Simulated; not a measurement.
# SmPd, a composed functional: a self-consistent calculation at fixed positions

Program: an electronic-structure code (development build), plane waves with its own PAW datasets. The cell is a known structure type with other elements put in, at an estimated volume. It was generated, and needn't be a real material.

## Input

Lengths are in Å, energies in eV and positions fractional. Keys for the starting density, mixing and convergence are left out.

```yaml
crystal:
  lattice:
    - [3.56438, 0.0, 0.0]
    - [0.0, 3.56438, 0.0]
    - [0.0, 0.0, 3.56438]
  atoms:
    - { symbol: Sm, position: [0.0, 0.0, 0.0] }
    - { symbol: Pd, position: [0.5, 0.5, 0.5] }
kpoints:
  mp_grid: { grid: [5, 5, 5], shift: [0.0, 0.0, 0.0] }
magnetization:
  spin_polarized: false
scf:
  occupations: { method: fermi_dirac }
  lower_state_search: "off"
hamiltonian:
  pseudopotentials: { kind: paw }
  xc: { exchange: rpw86, correlation: pbe }
basis:
  ecutwfc: 420
```

## Result

- Free energy: -15321.1248 eV per cell, -7660.5624 eV per atom (its zero depends on the PAW datasets)
- Energy extrapolated to zero smearing: -15320.8438 eV per cell
- Valence electrons: 34
- k-points at the start of the run: 10
- Spin: not polarised

Electrons near each atom are the smooth valence density's integral over a sphere (radii in Å: Sm 1.40, Pd 1.40). The spheres may overlap, only waves up to 11 Å⁻¹ are summed, and the values aren't ionic charges.

| Atom | Electrons |
|---|---|
| Sm 1 | 13.74 |
| Pd 2 | 17.27 |

Long-wave Fourier components of the smooth valence density, as the integral over the cell of the density times exp(-iG·r), in electrons:

| h k l | d, Å | Re | Im |
|---|---|---|---|
| 0 0 1 | 3.564 | -3.12 | 0.00 |
| 0 1 0 | 3.564 | -3.12 | 0.00 |
| 1 0 0 | 3.564 | -3.12 | 0.00 |
| 0 1 1 | 2.520 | 17.1 | 0.00 |
| 0 1 -1 | 2.520 | 17.1 | 0.00 |
| 1 0 1 | 2.520 | 17.1 | 0.00 |
| 1 0 -1 | 2.520 | 17.1 | 0.00 |
| 1 1 0 | 2.520 | 17.1 | 0.00 |
| 1 -1 0 | 2.520 | 17.1 | 0.00 |
| 1 1 1 | 2.058 | -2.25 | 0.00 |
| 1 1 -1 | 2.058 | -2.25 | 0.00 |
| 1 -1 1 | 2.058 | -2.25 | 0.00 |
| 1 -1 -1 | 2.058 | -2.25 | 0.00 |
| 0 0 2 | 1.782 | 10.1 | 0.00 |

This state isn't known to be the ground state. Spin polarisation was switched off, and a magnetic state may lie much lower.
